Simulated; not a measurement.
# Tm3Mn3SiGa2, a composed functional: a self-consistent calculation at fixed positions

Program: an electronic-structure code (development build), plane waves with its own PAW datasets. The cell is a known structure type with other elements put in, at an estimated volume. It was generated, and needn't be a real material.

## Input

Lengths are in Å, energies in eV and positions fractional. Keys for the starting density, mixing and convergence are left out.

```yaml
crystal:
  lattice:
    - [6.884625, 0.0, 0.0]
    - [-3.442313, 5.962263, 0.0]
    - [0.0, 0.0, 4.209569]
  atoms:
    - { symbol: Tm, position: [0.564, 0.0, 0.5] }
    - { symbol: Tm, position: [0.436, 0.436, 0.5] }
    - { symbol: Tm, position: [0.0, 0.564, 0.5] }
    - { symbol: Mn, position: [0.244, 0.0, 0.0] }
    - { symbol: Mn, position: [0.756, 0.756, 0.0] }
    - { symbol: Mn, position: [0.0, 0.244, 0.0] }
    - { symbol: Si, position: [0.0, 0.0, 0.5] }
    - { symbol: Ga, position: [0.3333, 0.6667, 0.0] }
    - { symbol: Ga, position: [0.6667, 0.3333, 0.0] }
kpoints:
  mp_grid: { grid: [3, 3, 4], shift: [0.0, 0.0, 0.0] }
magnetization:
  spin_polarized: false
scf:
  occupations: { method: fermi_dirac, width: 0.0698 }
  lower_state_search: "off"
hamiltonian:
  pseudopotentials: { kind: paw }
  xc: { exchange: { pbe: 0.39, rpw86: 0.61 }, correlation: lyp }
basis:
  ecutwfc: 420
```

## Result

- Free energy: -58817.2500 eV per cell, -6535.2500 eV per atom (its zero depends on the PAW datasets)
- Energy extrapolated to zero smearing: -58816.8669 eV per cell
- Valence electrons: 144
- k-points at the start of the run: 12
- Spin: not polarised

Electrons near each atom are the smooth valence density's integral over a sphere (radii in Å: Tm 1.40, Mn 1.40, Si 1.40, Ga 1.40). The spheres may overlap, only waves up to 11 Å⁻¹ are summed, and the values aren't ionic charges.

| Atom | Electrons |
|---|---|
| Tm 1 | 20.93 |
| Tm 2 | 20.92 |
| Tm 3 | 20.93 |
| Mn 4 | 14.33 |
| Mn 5 | 14.34 |
| Mn 6 | 14.33 |
| Si 7 | 3.23 |
| Ga 8 | 12.27 |
| Ga 9 | 12.27 |

Long-wave Fourier components of the smooth valence density, as its integral over the cell times exp(-iG·r), in electrons:

| h k l | d, Å | Re | Im |
|---|---|---|---|
| 0 1 0 | 5.962 | -11.4 | 0.00 |
| 1 0 0 | 5.962 | -11.4 | 0.00 |
| 1 -1 0 | 5.962 | -11.4 | 0.00 |
| 0 0 1 | 4.210 | 0.67 | 0.00 |
| 1 1 0 | 3.442 | -8.73 | 3.77 |
| 1 -2 0 | 3.442 | -8.73 | 3.77 |
| 2 -1 0 | 3.442 | -8.73 | -3.77 |
| 0 1 1 | 3.439 | 15.0 | 0.00 |
| 0 1 -1 | 3.439 | 15.0 | 0.00 |
| 1 0 1 | 3.439 | 15.0 | 0.00 |
| 1 0 -1 | 3.439 | 15.0 | 0.00 |
| 1 -1 1 | 3.439 | 15.0 | 0.00 |
| 1 -1 -1 | 3.439 | 15.0 | 0.00 |
| 0 2 0 | 2.981 | 19.1 | 0.00 |

This state isn't known to be the ground state.
